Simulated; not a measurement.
# Lu2Cl2O4H4, PBE: a self-consistent calculation at fixed positions

Program: an electronic-structure code (development build), plane waves with its own PAW datasets. The cell matches entry 4315699 of the Crystallography Open Database, at 1.044 times its volume per atom.

## Input

Lengths are in Å, energies in eV and positions fractional. Keys for the starting density, mixing and convergence are left out.

```yaml
crystal:
  lattice:
    - [6.272526, 0.0, 0.0]
    - [0.0, 3.563652, 0.0]
    - [-1.710518, 0.0, 6.421379]
  atoms:
    - { symbol: Lu, position: [0.27931, 0.25, 0.10637] }
    - { symbol: Lu, position: [0.72069, 0.75, 0.89363] }
    - { symbol: Cl, position: [0.2271, 0.75, 0.4222] }
    - { symbol: Cl, position: [0.7729, 0.25, 0.5778] }
    - { symbol: O, position: [0.1052, 0.75, 0.906] }
    - { symbol: O, position: [0.8948, 0.25, 0.094] }
    - { symbol: H, position: [0.131, 0.75, 0.7645] }
    - { symbol: H, position: [0.869, 0.25, 0.2355] }
    - { symbol: O, position: [0.5412, 0.75, 0.1582] }
    - { symbol: O, position: [0.4588, 0.25, 0.8418] }
    - { symbol: H, position: [0.6442, 0.75, 0.2996] }
    - { symbol: H, position: [0.3558, 0.25, 0.7004] }
kpoints:
  mp_grid: { grid: [3, 5, 3], shift: [0.0, 0.0, 0.5] }
magnetization:
  spin_polarized: false
scf:
  occupations: { method: methfessel_paxton, width: 0.0178 }
  lower_state_search: "off"
hamiltonian:
  pseudopotentials: { kind: paw }
  xc: pbe
basis:
  ecutwfc: 420
```

## Result

- Free energy: -33971.5838 eV per cell, -2830.9653 eV per atom (its zero depends on the PAW datasets)
- Energy extrapolated to zero smearing: -33971.5838 eV per cell
- Valence electrons: 92
- k-points at the start of the run: 15
- Spin: not polarised

Electrons near each atom are the smooth valence density's integral over a sphere (radii in Å: Lu 1.40, Cl 1.28, O 0.95, H 0.66). The spheres may overlap, only waves up to 11 Å⁻¹ are summed, and the values aren't ionic charges.

| Atom | Electrons |
|---|---|
| Lu 1 | 22.83 |
| Lu 2 | 22.83 |
| Cl 3 | 6.25 |
| Cl 4 | 6.25 |
| O 5 | 5.87 |
| O 6 | 5.87 |
| H 7 | 0.98 |
| H 8 | 0.98 |
| O 9 | 5.86 |
| O 10 | 5.86 |
| H 11 | 0.99 |
| H 12 | 0.99 |

Long-wave Fourier components of the smooth valence density, as its integral over the cell times exp(-iG·r), in electrons:

| h k l | d, Å | Re | Im |
|---|---|---|---|
| 0 0 1 | 6.421 | 39.8 | 0.00 |
| 1 0 0 | 6.061 | -8.31 | 0.00 |
| 1 0 -1 | 5.113 | 17.1 | 0.00 |
| 1 0 1 | 3.931 | -25.8 | 0.00 |
| 0 0 2 | 3.211 | 10.5 | 0.00 |
| 1 0 -2 | 3.198 | 25.8 | 0.00 |
| 0 1 1 | 3.116 | -15.6 | 0.00 |
| 0 1 -1 | 3.116 | 15.6 | 0.00 |
| 1 1 0 | 3.072 | -23.7 | 0.00 |
| 1 -1 0 | 3.072 | 23.7 | 0.00 |
| 2 0 -1 | 3.062 | -21.0 | 0.00 |
| 2 0 0 | 3.031 | -29.2 | 0.00 |
| 1 1 -1 | 2.924 | -20.3 | 0.00 |
| 1 -1 -1 | 2.924 | 20.3 | 0.00 |

This state isn't known to be the ground state.
